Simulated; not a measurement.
# Cd2Yb2Sn2, r2SCAN: a self-consistent calculation at fixed positions

Program: an electronic-structure code (development build), plane waves with its own PAW datasets. The cell is a known structure type with other elements put in, at an estimated volume. It was generated, and needn't be a real material.

## Input

Lengths are in Å, energies in eV and positions fractional. Keys for the starting density, mixing and convergence are left out.

```yaml
crystal:
  lattice:
    - [4.513385, 0.0, 0.0]
    - [-2.256692, 3.90871, 0.0]
    - [0.0, 0.0, 9.023985]
  atoms:
    - { symbol: Cd, position: [0.3333, 0.6667, 0.25] }
    - { symbol: Cd, position: [0.6666, 0.3333, 0.75] }
    - { symbol: Yb, position: [0.0, 0.0, 0.0] }
    - { symbol: Yb, position: [0.0, 0.0, 0.5] }
    - { symbol: Sn, position: [0.3333, 0.6667, 0.75] }
    - { symbol: Sn, position: [0.6666, 0.3333, 0.25] }
kpoints:
  mp_grid: { grid: [5, 5, 2], shift: [0.0, 0.0, 0.0] }
magnetization:
  spin_polarized: false
scf:
  occupations: { method: methfessel_paxton, width: 0.2345 }
  lower_state_search: standard
hamiltonian:
  pseudopotentials: { kind: paw }
  xc: r2scan
basis:
  ecutwfc: 500
```

## Result

- Free energy: -56227.2900 eV per cell, -9371.2150 eV per atom (its zero depends on the PAW datasets)
- Energy extrapolated to zero smearing: -56227.3469 eV per cell
- Valence electrons: 116
- k-points at the start of the run: 18
- Spin: not polarised

Electrons near each atom are the smooth valence density's integral over a sphere (radii in Å: Cd 1.40, Yb 1.40, Sn 1.40). The spheres may overlap, only waves up to 11 Å⁻¹ are summed, and the values aren't ionic charges.

| Atom | Electrons |
|---|---|
| Cd 1 | 19.03 |
| Cd 2 | 19.03 |
| Yb 3 | 21.95 |
| Yb 4 | 21.95 |
| Sn 5 | 12.51 |
| Sn 6 | 12.51 |

Long-wave Fourier components of the smooth valence density, as the integral over the cell of the density times exp(-iG·r), in electrons:

| h k l | d, Å | Re | Im |
|---|---|---|---|
| 0 0 2 | 4.512 | -15.1 | 0.00 |
| 0 1 0 | 3.909 | 11.8 | 0.00 |
| 1 0 0 | 3.909 | 11.8 | -0.01 |
| 1 -1 0 | 3.909 | 11.8 | -0.01 |
| 0 1 1 | 3.587 | 9.56 | 0.00 |
| 0 1 -1 | 3.587 | -9.56 | 0.00 |
| 1 0 1 | 3.587 | -9.56 | 0.00 |
| 1 0 -1 | 3.587 | 9.56 | 0.00 |
| 1 -1 1 | 3.587 | 9.56 | 0.00 |
| 1 -1 -1 | 3.587 | -9.56 | 0.00 |
| 0 1 2 | 2.954 | 54.0 | 0.00 |
| 0 1 -2 | 2.954 | 54.0 | 0.00 |
| 1 0 2 | 2.954 | 54.0 | 0.01 |
| 1 0 -2 | 2.954 | 54.0 | 0.01 |

This state isn't known to be the ground state.
